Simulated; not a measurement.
# Zn6Ge2, a composed functional: a self-consistent calculation at fixed positions

Program: an electronic-structure code (development build), plane waves with its own PAW datasets. The cell is a known structure type with other elements put in, at an estimated volume. It was generated, and needn't be a real material.

## Input

Lengths are in Å, energies in eV and positions fractional. Keys for the starting density, mixing and convergence are left out.

```yaml
crystal:
  lattice:
    - [4.935418, 0.0, 0.0]
    - [0.0, 4.935418, 0.0]
    - [0.0, 0.0, 4.935418]
  atoms:
    - { symbol: Zn, position: [0.25, 0.0, 0.5] }
    - { symbol: Zn, position: [0.5, 0.75, 0.0] }
    - { symbol: Zn, position: [0.75, 0.0, 0.5] }
    - { symbol: Zn, position: [0.5, 0.25, 0.0] }
    - { symbol: Zn, position: [0.0, 0.5, 0.75] }
    - { symbol: Zn, position: [0.0, 0.5, 0.25] }
    - { symbol: Ge, position: [0.0, 0.0, 0.0] }
    - { symbol: Ge, position: [0.5, 0.5, 0.5] }
kpoints:
  mp_grid: { grid: [4, 4, 4], shift: [0.0, 0.0, 0.0] }
magnetization:
  spin_polarized: false
scf:
  occupations: { method: fermi_dirac }
  lower_state_search: "off"
hamiltonian:
  pseudopotentials: { kind: paw }
  xc: { exchange: { rpw86: 0.65, b88: 0.35 }, correlation: pbesol }
basis:
  ecutwfc: 420
```

## Result

- Free energy: -28728.5227 eV per cell, -3591.0653 eV per atom (its zero depends on the PAW datasets)
- Energy extrapolated to zero smearing: -28728.4643 eV per cell
- Valence electrons: 100
- k-points at the start of the run: 10
- Spin: not polarised

Electrons near each atom are the smooth valence density's integral over a sphere (radii in Å: Zn 1.40, Ge 1.40). The spheres may overlap, only waves up to 11 Å⁻¹ are summed, and the values aren't ionic charges.

| Atom | Electrons |
|---|---|
| Zn 1 | 11.31 |
| Zn 2 | 11.31 |
| Zn 3 | 11.31 |
| Zn 4 | 11.31 |
| Zn 5 | 11.31 |
| Zn 6 | 11.31 |
| Ge 7 | 13.02 |
| Ge 8 | 13.02 |

Long-wave Fourier components of the smooth valence density, as its integral over the cell times exp(-iG·r), in electrons:

| h k l | d, Å | Re | Im |
|---|---|---|---|
| 0 1 1 | 3.490 | 2.74 | 0.00 |
| 0 1 -1 | 3.490 | 2.74 | 0.00 |
| 1 0 1 | 3.490 | 2.74 | 0.00 |
| 1 0 -1 | 3.490 | 2.74 | 0.00 |
| 1 1 0 | 3.490 | 2.74 | 0.00 |
| 1 -1 0 | 3.490 | 2.74 | 0.00 |
| 0 0 2 | 2.468 | 32.2 | 0.00 |
| 0 2 0 | 2.468 | 32.2 | 0.00 |
| 2 0 0 | 2.468 | 32.2 | 0.00 |
| 0 1 2 | 2.207 | 27.5 | 0.00 |
| 0 1 -2 | 2.207 | 27.5 | 0.00 |
| 0 2 1 | 2.207 | -27.5 | 0.00 |
| 0 2 -1 | 2.207 | -27.5 | 0.00 |
| 1 0 2 | 2.207 | -27.5 | 0.00 |

This state isn't known to be the ground state.
